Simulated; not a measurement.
# S4N4C4Er2, PBE: a self-consistent calculation at fixed positions

Program: an electronic-structure code (development build), plane waves with its own PAW datasets. The cell is a known structure type with other elements put in, then strained and with its atoms displaced. It was generated, and needn't be a real material.

## Input

Lengths are in Å, energies in eV and positions fractional. Keys for the starting density, mixing and convergence are left out.

```yaml
crystal:
  lattice:
    - [4.98918, 3.382308, 0.181129]
    - [4.792962, -3.088562, 0.047059]
    - [-0.072173, -0.160826, -7.98679]
  atoms:
    - { symbol: S, position: [0.733795, 0.832435, 0.332583] }
    - { symbol: S, position: [0.133067, 0.251262, 0.170671] }
    - { symbol: S, position: [0.286614, 0.119885, 0.676348] }
    - { symbol: S, position: [0.865556, 0.736955, 0.815138] }
    - { symbol: "N", position: [0.762914, 0.350893, 0.568715] }
    - { symbol: "N", position: [0.658657, 0.217909, 0.955225] }
    - { symbol: "N", position: [0.233458, 0.658078, 0.438873] }
    - { symbol: "N", position: [0.371328, 0.763496, 0.040475] }
    - { symbol: C, position: [0.973768, 0.267047, 0.607185] }
    - { symbol: C, position: [0.742503, 0.015379, 0.901556] }
    - { symbol: C, position: [0.024732, 0.75587, 0.399556] }
    - { symbol: C, position: [0.26758, 0.973219, 0.111527] }
    - { symbol: Er, position: [0.589587, 0.381324, 0.252374] }
    - { symbol: Er, position: [0.418628, 0.582215, 0.742278] }
kpoints:
  mp_grid: { grid: [3, 4, 3], shift: [0.5, 0.5, 0.0] }
magnetization:
  spin_polarized: false
scf:
  occupations: { method: fermi_dirac }
  lower_state_search: "off"
hamiltonian:
  pseudopotentials: { kind: paw }
  xc: pbe
basis:
  ecutwfc: 420
```

## Result

- Free energy: -30324.5241 eV per cell, -2166.0374 eV per atom (its zero depends on the PAW datasets)
- Energy extrapolated to zero smearing: -30323.9557 eV per cell
- Valence electrons: 104
- k-points at the start of the run: 18
- Spin: not polarised

Electrons near each atom are the smooth valence density's integral over a sphere (radii in Å: S 1.32, N 1.02, C 1.06, Er 1.40). The spheres may overlap, only waves up to 11 Å⁻¹ are summed, and the values aren't ionic charges.

| Atom | Electrons |
|---|---|
| S 1 | 5.58 |
| S 2 | 5.82 |
| S 3 | 5.41 |
| S 4 | 5.67 |
| N 5 | 5.30 |
| N 6 | 5.41 |
| N 7 | 5.31 |
| N 8 | 5.15 |
| C 9 | 4.55 |
| C 10 | 4.93 |
| C 11 | 4.71 |
| C 12 | 4.68 |
| Er 13 | 19.91 |
| Er 14 | 19.93 |

Long-wave Fourier components of the smooth valence density, as its integral over the cell times exp(-iG·r), in electrons:

| h k l | d, Å | Re | Im |
|---|---|---|---|
| 0 0 1 | 7.978 | -1.19 | 0.57 |
| 1 0 0 | 5.541 | -26.5 | 1.52 |
| 0 1 0 | 5.245 | -22.2 | -2.08 |
| 1 1 0 | 4.883 | 35.5 | 1.90 |
| 1 0 -1 | 4.664 | -17.4 | 1.04 |
| 1 0 1 | 4.446 | 3.70 | -0.05 |
| 0 1 1 | 4.414 | -4.65 | -3.32 |
| 0 1 -1 | 4.352 | 22.0 | 1.07 |
| 1 1 -1 | 4.223 | -3.71 | -0.42 |
| 1 1 1 | 4.110 | 1.45 | -0.10 |
| 0 0 2 | 3.989 | -26.9 | -1.53 |
| 1 0 -2 | 3.318 | 33.3 | -1.75 |
| 1 -1 0 | 3.229 | 5.84 | -2.04 |
| 0 1 2 | 3.199 | 9.89 | 4.03 |

This state isn't known to be the ground state.
